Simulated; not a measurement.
# Pb2Sb2O4Cl2, r2SCAN: a self-consistent calculation at fixed positions

Program: an electronic-structure code (development build), plane waves with its own PAW datasets. The cell is a slab in vacuum. It was generated, and needn't be a real material.

## Input

Lengths are in Å, energies in eV and positions fractional. Keys for the starting density, mixing and convergence are left out.

```yaml
crystal:
  lattice:
    - [6.60874, 0.0, 0.0]
    - [-0.012148, 5.217412, 0.0]
    - [0.0, 0.0, 16.508542]
  atoms:
    - { symbol: Pb, position: [0.535154, 0.749018, 0.280632] }
    - { symbol: Pb, position: [0.806938, 0.242273, 0.041546] }
    - { symbol: Sb, position: [0.037076, 0.752446, 0.17829] }
    - { symbol: Sb, position: [0.296168, 0.246137, 0.118796] }
    - { symbol: O, position: [0.231769, 0.000337, 0.224542] }
    - { symbol: O, position: [0.101032, 0.524308, 0.085466] }
    - { symbol: O, position: [0.094578, 0.006731, 0.086573] }
    - { symbol: O, position: [0.235422, 0.516162, 0.2257] }
    - { symbol: Cl, position: [0.590027, 0.772437, 0.070842] }
    - { symbol: Cl, position: [0.731629, 0.272009, 0.238197] }
kpoints:
  mp_grid: { grid: [3, 4, 1], shift: [0.0, 0.0, 0.0] }
magnetization:
  spin_polarized: false
scf:
  occupations: { method: fermi_dirac }
  lower_state_search: "off"
hamiltonian:
  pseudopotentials: { kind: paw }
  xc: r2scan
basis:
  ecutwfc: 500
```

## Result

- Free energy: -41281.9098 eV per cell, -4128.1910 eV per atom (its zero depends on the PAW datasets)
- Energy extrapolated to zero smearing: -41281.9097 eV per cell
- Valence electrons: 96
- k-points at the start of the run: 7
- Spin: not polarised

Electrons near each atom are the smooth valence density's integral over a sphere (radii in Å: Pb 1.40, Sb 1.40, O 0.95, Cl 1.28). The spheres may overlap, only waves up to 11 Å⁻¹ are summed, and the values aren't ionic charges.

| Atom | Electrons |
|---|---|
| Pb 1 | 11.71 |
| Pb 2 | 11.75 |
| Sb 3 | 13.62 |
| Sb 4 | 13.34 |
| O 5 | 5.70 |
| O 6 | 5.77 |
| O 7 | 5.83 |
| O 8 | 5.69 |
| Cl 9 | 6.20 |
| Cl 10 | 6.18 |

Long-wave Fourier components of the smooth valence density, as its integral over the cell times exp(-iG·r), in electrons:

| h k l | d, Å | Re | Im |
|---|---|---|---|
| 0 0 1 | 16.509 | 46.5 | -67.8 |
| 0 0 2 | 8.254 | -16.2 | -45.8 |
| 1 0 0 | 6.609 | 6.23 | -10.5 |
| 1 0 1 | 6.135 | -0.72 | -6.11 |
| 1 0 -1 | 6.135 | 25.0 | -2.50 |
| 0 0 3 | 5.503 | -11.0 | -6.52 |
| 0 1 0 | 5.217 | 1.00 | 1.23 |
| 1 0 2 | 5.159 | -8.94 | -4.74 |
| 1 0 -2 | 5.159 | 21.4 | 27.2 |
| 0 1 1 | 4.975 | 9.41 | -10.5 |
| 0 1 -1 | 4.975 | -6.45 | -10.3 |
| 0 1 2 | 4.410 | -5.63 | -18.7 |
| 0 1 -2 | 4.410 | 8.60 | -16.2 |
| 1 0 3 | 4.229 | -14.9 | 11.5 |

This state isn't known to be the ground state.
